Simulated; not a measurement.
# Ru4Ge2S6, a composed functional: a self-consistent calculation at fixed positions

Program: an electronic-structure code (development build), plane waves with its own PAW datasets. The cell is a slab in vacuum. It was generated, and needn't be a real material.

## Input

Lengths are in Å, energies in eV and positions fractional. Keys for the starting density, mixing and convergence are left out.

```yaml
crystal:
  lattice:
    - [6.337586, 0.0, 0.0]
    - [-0.721764, 7.328408, 0.0]
    - [0.0, 0.0, 12.043016]
  atoms:
    - { symbol: Ru, position: [0.416885, 0.984125, 0.168659] }
    - { symbol: Ru, position: [0.140499, 0.403779, 0.243586] }
    - { symbol: Ru, position: [0.883846, 0.921547, 0.320671] }
    - { symbol: Ru, position: [0.690167, 0.425026, 0.091279] }
    - { symbol: Ge, position: [0.694897, 0.535529, 0.378704] }
    - { symbol: Ge, position: [0.934092, 0.862083, 0.022178] }
    - { symbol: S, position: [0.866497, 0.075488, 0.093965] }
    - { symbol: S, position: [0.71017, 0.285967, 0.30017] }
    - { symbol: S, position: [0.326853, 0.230421, 0.044255] }
    - { symbol: S, position: [0.28319, 0.125995, 0.35709] }
    - { symbol: S, position: [0.54208, 0.655125, 0.279749] }
    - { symbol: S, position: [0.037466, 0.686538, 0.118554] }
kpoints:
  mp_grid: { grid: [3, 3, 1], shift: [0.5, 0.0, 0.0] }
magnetization:
  spin_polarized: false
scf:
  occupations: { method: fermi_dirac }
  lower_state_search: "off"
hamiltonian:
  pseudopotentials: { kind: paw }
  xc: { exchange: pbe, correlation: none }
basis:
  ecutwfc: 420
```

## Result

- Free energy: -37061.8915 eV per cell, -3088.4910 eV per atom (its zero depends on the PAW datasets)
- Energy extrapolated to zero smearing: -37061.5408 eV per cell
- Valence electrons: 128
- k-points at the start of the run: 5
- Spin: not polarised

Electrons near each atom are the smooth valence density's integral over a sphere (radii in Å: Ru 1.40, Ge 1.40, S 1.32). The spheres may overlap, only waves up to 11 Å⁻¹ are summed, and the values aren't ionic charges.

| Atom | Electrons |
|---|---|
| Ru 1 | 14.58 |
| Ru 2 | 14.50 |
| Ru 3 | 14.49 |
| Ru 4 | 14.54 |
| Ge 5 | 13.77 |
| Ge 6 | 13.89 |
| S 7 | 5.60 |
| S 8 | 5.34 |
| S 9 | 5.06 |
| S 10 | 5.01 |
| S 11 | 5.75 |
| S 12 | 5.60 |

Long-wave Fourier components of the smooth valence density, as its integral over the cell times exp(-iG·r), in electrons:

| h k l | d, Å | Re | Im |
|---|---|---|---|
| 0 0 1 | 12.043 | 26.1 | -86.3 |
| 0 1 0 | 7.328 | 0.99 | -1.11 |
| 1 0 0 | 6.307 | 8.15 | 20.7 |
| 0 1 1 | 6.260 | 5.15 | 1.29 |
| 0 1 -1 | 6.260 | 12.8 | -2.78 |
| 0 0 2 | 6.021 | -14.7 | -8.32 |
| 1 0 1 | 5.587 | 15.1 | -2.58 |
| 1 0 -1 | 5.587 | -3.39 | 0.24 |
| 1 -1 0 | 5.030 | 19.6 | -22.2 |
| 0 1 2 | 4.652 | -2.81 | 0.82 |
| 0 1 -2 | 4.652 | 8.48 | 10.7 |
| 1 -1 1 | 4.642 | -10.8 | -17.3 |
| 1 -1 -1 | 4.642 | 1.54 | -4.50 |
| 1 1 0 | 4.564 | -2.65 | 0.25 |

This state isn't known to be the ground state.
